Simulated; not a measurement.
# ThNi5, r2SCAN with spin-orbit coupling: a self-consistent calculation at fixed positions

Program: an electronic-structure code (development build), plane waves with its own PAW datasets. The cell is a known structure type with other elements put in, at an estimated volume. It was generated, and needn't be a real material.

## Input

Lengths are in Å, energies in eV and positions fractional. Keys for the starting density, mixing and convergence are left out.

```yaml
crystal:
  lattice:
    - [5.031924, 0.0, 0.0]
    - [-2.515962, 4.357777, 0.0]
    - [0.0, 0.0, 4.131507]
  atoms:
    - { symbol: Th, position: [0.0, 0.0, 0.0] }
    - { symbol: Ni, position: [0.5, 0.0, 0.5] }
    - { symbol: Ni, position: [0.5, 0.5, 0.5] }
    - { symbol: Ni, position: [0.0, 0.5, 0.5] }
    - { symbol: Ni, position: [0.3333, 0.6667, 0.0] }
    - { symbol: Ni, position: [0.6666, 0.3333, 0.0] }
kpoints:
  mp_grid: { grid: [4, 4, 4], shift: [0.0, 0.0, 0.5] }
magnetization:
  noncollinear: true
  spin_orbit: true
scf:
  occupations: { method: fermi_dirac }
hamiltonian:
  pseudopotentials: { kind: paw_fr }
  xc: r2scan
basis:
  ecutwfc: 500
```

## Result

- Free energy: -42434.1039 eV per cell, -7072.3506 eV per atom (its zero depends on the PAW datasets)
- Energy extrapolated to zero smearing: -42433.9950 eV per cell
- Valence electrons: 102
- k-points at the start of the run: 14
- Spin: spinor wavefunctions, with every site's spin moment under 0.01 μB

Electrons near each atom are the smooth valence density's integral over a sphere (radii in Å: Th 1.40, Ni 1.38). The spheres may overlap, only waves up to 11 Å⁻¹ are summed, and the values aren't ionic charges.

| Atom | Electrons |
|---|---|
| Th 1 | 8.56 |
| Ni 2 | 17.79 |
| Ni 3 | 17.80 |
| Ni 4 | 17.80 |
| Ni 5 | 17.82 |
| Ni 6 | 17.82 |

Long-wave Fourier components of the smooth valence density, as its integral over the cell times exp(-iG·r), in electrons:

| h k l | d, Å | Re | Im |
|---|---|---|---|
| 0 1 0 | 4.358 | -24.6 | 0.00 |
| 1 0 0 | 4.358 | -24.6 | 0.00 |
| 1 -1 0 | 4.358 | -24.6 | 0.00 |
| 0 0 1 | 4.131 | -9.03 | 0.00 |
| 0 1 1 | 2.998 | 3.79 | 0.00 |
| 0 1 -1 | 2.998 | 3.79 | 0.00 |
| 1 0 1 | 2.998 | 3.79 | 0.00 |
| 1 0 -1 | 2.998 | 3.79 | 0.00 |
| 1 -1 1 | 2.998 | 3.79 | 0.00 |
| 1 -1 -1 | 2.998 | 3.79 | 0.00 |
| 1 1 0 | 2.516 | 14.7 | 0.01 |
| 1 -2 0 | 2.516 | 14.7 | 0.01 |
| 2 -1 0 | 2.516 | 14.7 | 0.02 |
| 0 2 0 | 2.179 | 23.9 | 0.00 |

A later search on this cell and these settings reached a state 7.5 meV per atom lower, so the state above isn't the ground state.
